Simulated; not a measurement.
# Lu4In4Rh4, PBE: a self-consistent calculation at fixed positions

Program: an electronic-structure code (development build), plane waves with its own PAW datasets. The cell is strained, with displaced atoms. It was generated, and needn't be a real material.

## Input

Lengths are in Å, energies in eV and positions fractional. Keys for the starting density, mixing and convergence are left out.

```yaml
crystal:
  lattice:
    - [7.104248, 0.006093, 0.04136]
    - [0.003646, 4.263108, 0.004101]
    - [0.050821, 0.00842, 8.736238]
  atoms:
    - { symbol: Lu, position: [0.017828, 0.255476, 0.831988] }
    - { symbol: Lu, position: [0.474609, 0.742367, 0.320639] }
    - { symbol: Lu, position: [0.536221, 0.268088, 0.711679] }
    - { symbol: Lu, position: [0.982941, 0.772807, 0.173947] }
    - { symbol: In, position: [0.150174, 0.312786, 0.446724] }
    - { symbol: In, position: [0.324233, 0.788162, 0.982111] }
    - { symbol: In, position: [0.628382, 0.228719, 0.048469] }
    - { symbol: In, position: [0.834975, 0.7535, 0.56848] }
    - { symbol: Rh, position: [0.744439, 0.176842, 0.371497] }
    - { symbol: Rh, position: [0.76681, 0.747492, 0.877408] }
    - { symbol: Rh, position: [0.224233, 0.300627, 0.135914] }
    - { symbol: Rh, position: [0.265338, 0.740327, 0.637946] }
kpoints:
  mp_grid: { grid: [3, 4, 2], shift: [0.0, 0.5, 0.5] }
magnetization:
  spin_polarized: false
scf:
  occupations: { method: fermi_dirac }
  lower_state_search: "off"
hamiltonian:
  pseudopotentials: { kind: paw }
  xc: pbe
basis:
  ecutwfc: 420
```

## Result

- Free energy: -106939.2502 eV per cell, -8911.6042 eV per atom (its zero depends on the PAW datasets)
- Energy extrapolated to zero smearing: -106939.1167 eV per cell
- Valence electrons: 220
- k-points at the start of the run: 12
- Spin: not polarised

Electrons near each atom are the smooth valence density's integral over a sphere (radii in Å: Lu 1.40, In 1.40, Rh 1.40). The spheres may overlap, only waves up to 11 Å⁻¹ are summed, and the values aren't ionic charges.

| Atom | Electrons |
|---|---|
| Lu 1 | 22.84 |
| Lu 2 | 22.82 |
| Lu 3 | 22.80 |
| Lu 4 | 22.91 |
| In 5 | 11.54 |
| In 6 | 11.67 |
| In 7 | 11.58 |
| In 8 | 11.56 |
| Rh 9 | 16.22 |
| Rh 10 | 16.31 |
| Rh 11 | 16.42 |
| Rh 12 | 16.16 |

Long-wave Fourier components of the smooth valence density, as its integral over the cell times exp(-iG·r), in electrons:

| h k l | d, Å | Re | Im |
|---|---|---|---|
| 0 0 1 | 8.736 | 8.45 | -0.29 |
| 1 0 0 | 7.104 | 2.20 | 0.22 |
| 1 0 1 | 5.543 | 9.70 | -2.98 |
| 1 0 -1 | 5.480 | 22.5 | -0.76 |
| 0 0 2 | 4.368 | -25.9 | 2.73 |
| 0 1 0 | 4.263 | -0.25 | 2.55 |
| 0 1 1 | 3.834 | 25.9 | -8.84 |
| 0 1 -1 | 3.828 | -21.7 | 1.33 |
| 1 0 2 | 3.740 | -20.3 | -4.38 |
| 1 0 -2 | 3.702 | 31.7 | 1.14 |
| 1 1 0 | 3.658 | 3.02 | 11.9 |
| 1 -1 0 | 3.653 | -1.81 | 11.9 |
| 2 0 0 | 3.552 | 11.1 | -4.74 |
| 1 1 1 | 3.384 | -5.33 | 0.64 |

This state isn't known to be the ground state.
